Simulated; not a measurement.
# Nd2S2Y, r2SCAN: a self-consistent calculation at fixed positions

Program: an electronic-structure code (development build), plane waves with its own PAW datasets. The cell is a known structure type with other elements put in, then strained and with its atoms displaced. It was generated, and needn't be a real material.

## Input

Lengths are in Å, energies in eV and positions fractional. Keys for the starting density, mixing and convergence are left out.

```yaml
crystal:
  lattice:
    - [4.5479, 0.098908, -0.156299]
    - [-2.188293, 3.714306, -0.034475]
    - [-0.260873, -0.217057, 7.701564]
  atoms:
    - { symbol: Nd, position: [0.359862, 0.705643, 0.261099] }
    - { symbol: Nd, position: [0.664684, 0.346994, 0.723588] }
    - { symbol: S, position: [0.344305, 0.687878, 0.662256] }
    - { symbol: S, position: [0.650791, 0.364685, 0.361536] }
    - { symbol: "Y", position: [0.943499, 0.999096, 0.021899] }
kpoints:
  mp_grid: { grid: [5, 5, 3], shift: [0.0, 0.5, 0.5] }
magnetization:
  spin_polarized: false
scf:
  occupations: { method: methfessel_paxton, width: 0.2322 }
  lower_state_search: standard
hamiltonian:
  pseudopotentials: { kind: paw }
  xc: r2scan
basis:
  ecutwfc: 500
```

## Result

- Free energy: -20360.6723 eV per cell, -4072.1345 eV per atom (its zero depends on the PAW datasets)
- Energy extrapolated to zero smearing: -20360.6515 eV per cell
- Valence electrons: 51
- k-points at the start of the run: 38
- Spin: not polarised

Electrons near each atom are the smooth valence density's integral over a sphere (radii in Å: Nd 1.40, S 1.32, Y 1.40). The spheres may overlap, only waves up to 11 Å⁻¹ are summed, and the values aren't ionic charges.

| Atom | Electrons |
|---|---|
| Nd 1 | 11.77 |
| Nd 2 | 11.73 |
| S 3 | 5.53 |
| S 4 | 5.53 |
| Y 5 | 8.91 |

Long-wave Fourier components of the smooth valence density, as its integral over the cell times exp(-iG·r), in electrons:

| h k l | d, Å | Re | Im |
|---|---|---|---|
| 0 0 1 | 7.679 | 0.39 | -0.97 |
| 1 0 0 | 3.957 | -8.07 | 3.03 |
| 0 0 2 | 3.839 | -12.3 | -3.07 |
| 1 -1 0 | 3.814 | -4.96 | 0.96 |
| 0 1 0 | 3.757 | -4.36 | 1.82 |
| 1 0 -1 | 3.650 | 17.4 | 0.97 |
| 1 -1 -1 | 3.454 | -0.92 | 3.94 |
| 0 1 -1 | 3.451 | -0.26 | 3.01 |
| 1 0 1 | 3.399 | 0.97 | 1.20 |
| 1 -1 1 | 3.379 | 16.1 | 2.69 |
| 0 1 1 | 3.303 | 17.0 | -1.84 |
| 1 0 -2 | 2.884 | 13.3 | 2.93 |
| 0 1 -2 | 2.763 | 8.62 | -0.61 |
| 1 -1 -2 | 2.744 | 8.43 | 1.48 |

This state isn't known to be the ground state.
